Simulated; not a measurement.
# As2Au6S6, PBE: a self-consistent calculation at fixed positions

Program: an electronic-structure code (development build), plane waves with its own PAW datasets. The cell is a known structure type with other elements put in, then strained and with its atoms displaced. It was generated, and needn't be a real material.

## Input

Lengths are in Å, energies in eV and positions fractional. Keys for the starting density, mixing and convergence are left out.

```yaml
crystal:
  lattice:
    - [6.821096, -0.003499, -0.000549]
    - [-1.586493, 6.627651, 0.003035]
    - [-1.58257, -1.99926, 6.319516]
  atoms:
    - { symbol: As, position: [0.049132, 0.097094, 0.085263] }
    - { symbol: As, position: [0.572166, 0.5892, 0.564666] }
    - { symbol: Au, position: [0.627708, 0.527587, 0.05128] }
    - { symbol: Au, position: [0.986315, 0.647157, 0.494946] }
    - { symbol: Au, position: [0.495489, 0.973222, 0.619489] }
    - { symbol: Au, position: [0.978738, 0.14236, 0.485608] }
    - { symbol: Au, position: [0.13213, 0.488515, 0.06783] }
    - { symbol: Au, position: [0.48461, 0.022663, 0.117884] }
    - { symbol: S, position: [0.839706, 0.2017, 0.01096] }
    - { symbol: S, position: [0.014533, 0.800424, 0.199109] }
    - { symbol: S, position: [0.155504, 0.039719, 0.830731] }
    - { symbol: S, position: [0.71297, 0.275529, 0.520459] }
    - { symbol: S, position: [0.330189, 0.530018, 0.658243] }
    - { symbol: S, position: [0.475533, 0.686329, 0.268763] }
kpoints:
  mp_grid: { grid: [3, 3, 3], shift: [0.0, 0.5, 0.0] }
magnetization:
  spin_polarized: false
scf:
  occupations: { method: fermi_dirac }
  lower_state_search: "off"
hamiltonian:
  pseudopotentials: { kind: paw }
  xc: pbe
basis:
  ecutwfc: 420
```

## Result

- Free energy: -94009.9495 eV per cell, -6714.9964 eV per atom (its zero depends on the PAW datasets)
- Energy extrapolated to zero smearing: -94009.8758 eV per cell
- Valence electrons: 180
- k-points at the start of the run: 14
- Spin: not polarised

Electrons near each atom are the smooth valence density's integral over a sphere (radii in Å: As 1.40, Au 1.40, S 1.32). The spheres may overlap, only waves up to 11 Å⁻¹ are summed, and the values aren't ionic charges.

| Atom | Electrons |
|---|---|
| As 1 | 15.38 |
| As 2 | 14.63 |
| Au 3 | 17.84 |
| Au 4 | 17.71 |
| Au 5 | 17.70 |
| Au 6 | 17.86 |
| Au 7 | 18.02 |
| Au 8 | 17.67 |
| S 9 | 6.27 |
| S 10 | 5.39 |
| S 11 | 5.50 |
| S 12 | 5.40 |
| S 13 | 5.67 |
| S 14 | 5.69 |

Long-wave Fourier components of the smooth valence density, as its integral over the cell times exp(-iG·r), in electrons:

| h k l | d, Å | Re | Im |
|---|---|---|---|
| 1 0 0 | 6.322 | 2.17 | 2.43 |
| 0 0 1 | 6.320 | -2.32 | -16.6 |
| 0 1 0 | 6.319 | 0.22 | 1.23 |
| 1 -1 0 | 5.354 | -3.90 | 9.93 |
| 1 0 -1 | 5.351 | -2.99 | 0.62 |
| 0 1 -1 | 5.346 | -2.00 | -16.9 |
| 1 -1 -1 | 4.087 | 4.23 | -0.13 |
| 1 -1 1 | 4.084 | 4.15 | -0.78 |
| 1 1 -1 | 4.081 | -4.97 | -2.62 |
| 0 1 1 | 3.917 | -5.17 | -12.2 |
| 1 0 1 | 3.917 | -4.56 | -23.8 |
| 1 1 0 | 3.915 | -2.37 | -23.3 |
| 2 -1 0 | 3.249 | 24.9 | 17.6 |
| 2 0 -1 | 3.247 | -15.6 | -13.6 |

This state isn't known to be the ground state.
